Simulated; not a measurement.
# SiNi2, PBE: a self-consistent calculation at fixed positions

Program: an electronic-structure code (development build), plane waves with its own PAW datasets. The cell is a known structure type with other elements put in, then strained and with its atoms displaced. It was generated, and needn't be a real material.

## Input

Lengths are in Å, energies in eV and positions fractional. Keys for the starting density, mixing and convergence are left out.

```yaml
crystal:
  lattice:
    - [3.176424, -0.012718, 0.029346]
    - [-1.599226, 2.775809, -0.001567]
    - [0.046008, 0.023725, 5.106111]
  atoms:
    - { symbol: Si, position: [0.04286, 0.016005, 0.005986] }
    - { symbol: Ni, position: [0.359416, 0.664371, 0.241574] }
    - { symbol: Ni, position: [0.675748, 0.349947, 0.733663] }
kpoints:
  mp_grid: { grid: [7, 6, 4], shift: [0.0, 0.5, 0.0] }
magnetization:
  spin_polarized: false
scf:
  occupations: { method: fermi_dirac }
  lower_state_search: "off"
hamiltonian:
  pseudopotentials: { kind: paw }
  xc: pbe
basis:
  ecutwfc: 420
```

## Result

- Free energy: -12314.6131 eV per cell, -4104.8710 eV per atom (its zero depends on the PAW datasets)
- Energy extrapolated to zero smearing: -12314.5846 eV per cell
- Valence electrons: 40
- k-points at the start of the run: 84
- Spin: not polarised

Electrons near each atom are the smooth valence density's integral over a sphere (radii in Å: Si 1.40, Ni 1.38). The spheres may overlap, only waves up to 11 Å⁻¹ are summed, and the values aren't ionic charges.

| Atom | Electrons |
|---|---|
| Si 1 | 3.98 |
| Ni 2 | 17.81 |
| Ni 3 | 17.60 |

Long-wave Fourier components of the smooth valence density, as its integral over the cell times exp(-iG·r), in electrons:

| h k l | d, Å | Re | Im |
|---|---|---|---|
| 0 0 1 | 5.105 | 1.82 | -0.16 |
| 0 1 0 | 2.769 | -13.5 | 0.56 |
| 1 -1 0 | 2.765 | -9.54 | 0.53 |
| 1 0 0 | 2.745 | -13.3 | 1.32 |
| 0 0 2 | 2.553 | -24.0 | -3.94 |
| 0 1 1 | 2.444 | 20.9 | 0.61 |
| 1 -1 1 | 2.443 | 22.8 | 0.18 |
| 1 0 1 | 2.439 | -19.6 | 0.48 |
| 0 1 -1 | 2.425 | -19.3 | 2.41 |
| 1 -1 -1 | 2.420 | -21.3 | 3.07 |
| 1 0 -1 | 2.398 | 20.3 | -3.89 |
| 1 0 2 | 1.889 | 11.6 | 0.52 |
| 1 -1 2 | 1.886 | 7.07 | 0.66 |
| 0 1 2 | 1.886 | 10.1 | 1.14 |

This state isn't known to be the ground state.
